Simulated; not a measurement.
# H2Te2Ge2, r2SCAN: a self-consistent calculation at fixed positions

Program: an electronic-structure code (development build), plane waves with its own PAW datasets. The cell is a known structure type with other elements put in, at an estimated volume. It was generated, and needn't be a real material.

## Input

Lengths are in Å, energies in eV and positions fractional. Keys for the starting density, mixing and convergence are left out.

```yaml
crystal:
  lattice:
    - [3.591056, 0.0, 0.0]
    - [0.0, 3.591056, 0.0]
    - [0.0, 0.0, 7.887332]
  atoms:
    - { symbol: H, position: [0.0, 0.5, 0.241] }
    - { symbol: H, position: [0.5, 0.0, 0.759] }
    - { symbol: Te, position: [0.0, 0.5, 0.62] }
    - { symbol: Te, position: [0.5, 0.0, 0.38] }
    - { symbol: Ge, position: [0.0, 0.0, 0.0] }
    - { symbol: Ge, position: [0.5, 0.5, 0.0] }
kpoints:
  mp_grid: { grid: [5, 5, 3], shift: [0.5, 0.5, 0.0] }
magnetization:
  spin_polarized: false
scf:
  occupations: { method: fermi_dirac, width: 0.0201 }
  lower_state_search: "off"
hamiltonian:
  pseudopotentials: { kind: paw }
  xc: r2scan
basis:
  ecutwfc: 500
```

## Result

- Free energy: -22621.7906 eV per cell, -3770.2984 eV per atom (its zero depends on the PAW datasets)
- Energy extrapolated to zero smearing: -22621.7869 eV per cell
- Valence electrons: 62
- k-points at the start of the run: 12
- Spin: not polarised

Electrons near each atom are the smooth valence density's integral over a sphere (radii in Å: H 0.66, Te 1.40, Ge 1.40). The spheres may overlap, only waves up to 11 Å⁻¹ are summed, and the values aren't ionic charges.

| Atom | Electrons |
|---|---|
| H 1 | 0.51 |
| H 2 | 0.51 |
| Te 3 | 13.87 |
| Te 4 | 13.87 |
| Ge 5 | 12.92 |
| Ge 6 | 12.92 |

Long-wave Fourier components of the smooth valence density, as its integral over the cell times exp(-iG·r), in electrons:

| h k l | d, Å | Re | Im |
|---|---|---|---|
| 0 0 1 | 7.887 | 4.99 | 0.00 |
| 0 0 2 | 3.944 | 21.9 | 0.00 |
| 0 1 1 | 3.268 | 0.00 | -12.3 |
| 0 1 -1 | 3.268 | 0.00 | 12.3 |
| 1 0 1 | 3.268 | 0.00 | 12.3 |
| 1 0 -1 | 3.268 | 0.00 | -12.3 |
| 0 1 2 | 2.655 | 0.00 | 16.8 |
| 0 1 -2 | 2.655 | 0.00 | -16.8 |
| 1 0 2 | 2.655 | 0.00 | -16.8 |
| 1 0 -2 | 2.655 | 0.00 | 16.8 |
| 0 0 3 | 2.629 | 28.1 | 0.00 |
| 1 1 0 | 2.539 | 0.20 | 0.00 |
| 1 -1 0 | 2.539 | 0.20 | 0.00 |
| 1 1 1 | 2.417 | 27.6 | 0.00 |

This state isn't known to be the ground state.
